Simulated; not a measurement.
# HgS4Cd, PBE: a self-consistent calculation at fixed positions

Program: an electronic-structure code (development build), plane waves with its own PAW datasets. The cell is strained, with displaced atoms. It was generated, and needn't be a real material.

## Input

Lengths are in Å, energies in eV and positions fractional. Keys for the starting density, mixing and convergence are left out.

```yaml
crystal:
  lattice:
    - [0.001055, 0.074529, 4.178003]
    - [5.711979, -5.551805, 1.991601]
    - [5.609745, 5.450625, -1.988804]
  atoms:
    - { symbol: Hg, position: [0.000751, 0.997833, 0.995182] }
    - { symbol: S, position: [0.413478, 0.013027, 0.277752] }
    - { symbol: S, position: [0.582198, 0.282682, 0.994042] }
    - { symbol: S, position: [0.158084, 0.979675, 0.726465] }
    - { symbol: S, position: [0.850253, 0.716306, 0.010316] }
    - { symbol: Cd, position: [0.746656, 0.503126, 0.496044] }
kpoints:
  mp_grid: { grid: [5, 3, 3], shift: [0.5, 0.5, 0.5] }
magnetization:
  spin_polarized: false
scf:
  occupations: { method: fermi_dirac }
  lower_state_search: "off"
hamiltonian:
  pseudopotentials: { kind: paw }
  xc: pbe
basis:
  ecutwfc: 420
```

## Result

- Free energy: -25668.0454 eV per cell, -4278.0076 eV per atom (its zero depends on the PAW datasets)
- Energy extrapolated to zero smearing: -25667.7703 eV per cell
- Valence electrons: 64
- k-points at the start of the run: 23
- Spin: not polarised

Electrons near each atom are the smooth valence density's integral over a sphere (radii in Å: Hg 1.40, S 1.32, Cd 1.40). The spheres may overlap, only waves up to 11 Å⁻¹ are summed, and the values aren't ionic charges.

| Atom | Electrons |
|---|---|
| Hg 1 | 18.60 |
| S 2 | 4.87 |
| S 3 | 4.86 |
| S 4 | 4.94 |
| S 5 | 4.86 |
| Cd 6 | 18.46 |

Long-wave Fourier components of the smooth valence density, as its integral over the cell times exp(-iG·r), in electrons:

| h k l | d, Å | Re | Im |
|---|---|---|---|
| 0 1 0 | 7.987 | 8.29 | 0.85 |
| 0 0 1 | 7.844 | 8.80 | -0.03 |
| 0 1 1 | 5.660 | 30.6 | 0.84 |
| 0 1 -1 | 5.535 | 31.4 | -1.12 |
| 0 2 0 | 3.994 | 31.0 | 0.08 |
| 1 0 0 | 3.954 | 12.4 | 15.3 |
| 0 0 2 | 3.922 | 30.5 | 1.66 |
| 1 1 0 | 3.919 | 13.0 | -15.6 |
| 1 0 -1 | 3.917 | 12.7 | -15.3 |
| 1 1 -1 | 3.862 | 13.3 | 14.1 |
| 0 2 1 | 3.591 | -9.29 | 1.00 |
| 0 1 2 | 3.552 | -7.43 | 0.64 |
| 0 2 -1 | 3.527 | -6.25 | 0.80 |
| 0 1 -2 | 3.490 | -8.93 | 0.00 |

This state isn't known to be the ground state.
